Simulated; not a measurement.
# La2Sb2B2, r2SCAN: a self-consistent calculation at fixed positions

Program: an electronic-structure code (development build), plane waves with its own PAW datasets. The cell is a known structure type with other elements put in, at an estimated volume, with no exact symmetry. It was generated, and needn't be a real material.

## Input

Lengths are in Å, energies in eV and positions fractional. Keys for the starting density, mixing and convergence are left out.

```yaml
crystal:
  lattice:
    - [3.83974316, 0.02429107, -0.03819475]
    - [0.02429107, 3.97687328, 0.04153263]
    - [-0.07785162, 0.08465595, 7.90388668]
  atoms:
    - { symbol: La, position: [0.014178, 0.490831, 0.287042] }
    - { symbol: La, position: [0.474428, 0.013719, 0.705854] }
    - { symbol: Sb, position: [0.968468, 0.990811, 0.002818] }
    - { symbol: Sb, position: [0.550175, 0.501932, 0.988413] }
    - { symbol: B, position: [0.005436, 0.499181, 0.656104] }
    - { symbol: B, position: [0.493465, 0.956716, 0.357631] }
kpoints:
  mp_grid: { grid: [5, 5, 3], shift: [0.0, 0.5, 0.5] }
magnetization:
  spin_polarized: false
scf:
  occupations: { method: fermi_dirac }
  lower_state_search: "off"
hamiltonian:
  pseudopotentials: { kind: paw }
  xc: r2scan
basis:
  ecutwfc: 500
```

## Result

- Free energy: -25836.1843 eV per cell, -4306.0307 eV per atom (its zero depends on the PAW datasets)
- Energy extrapolated to zero smearing: -25836.1086 eV per cell
- Valence electrons: 58
- k-points at the start of the run: 38
- Spin: not polarised

Electrons near each atom are the smooth valence density's integral over a sphere (radii in Å: La 1.40, Sb 1.40, B 1.15). The spheres may overlap, only waves up to 11 Å⁻¹ are summed, and the values aren't ionic charges.

| Atom | Electrons |
|---|---|
| La 1 | 8.43 |
| La 2 | 8.46 |
| Sb 3 | 13.62 |
| Sb 4 | 13.62 |
| B 5 | 2.35 |
| B 6 | 2.35 |

Long-wave Fourier components of the smooth valence density, as its integral over the cell times exp(-iG·r), in electrons:

| h k l | d, Å | Re | Im |
|---|---|---|---|
| 0 0 1 | 7.901 | 19.4 | 0.79 |
| 0 1 0 | 3.976 | -0.07 | 0.43 |
| 0 0 2 | 3.951 | 9.82 | 0.80 |
| 1 0 0 | 3.839 | 0.35 | 3.79 |
| 0 1 1 | 3.583 | 0.23 | 7.17 |
| 0 1 -1 | 3.522 | -0.81 | -5.80 |
| 1 0 -1 | 3.480 | 0.49 | 13.3 |
| 1 0 1 | 3.426 | 0.79 | -2.38 |
| 0 1 2 | 2.833 | 0.04 | -1.75 |
| 1 0 -2 | 2.781 | 0.41 | 5.30 |
| 1 1 0 | 2.780 | 7.00 | -1.05 |
| 0 1 -2 | 2.773 | 0.80 | 3.58 |
| 1 -1 0 | 2.744 | 7.39 | -1.33 |
| 1 0 2 | 2.726 | -0.46 | 4.48 |

This state isn't known to be the ground state.
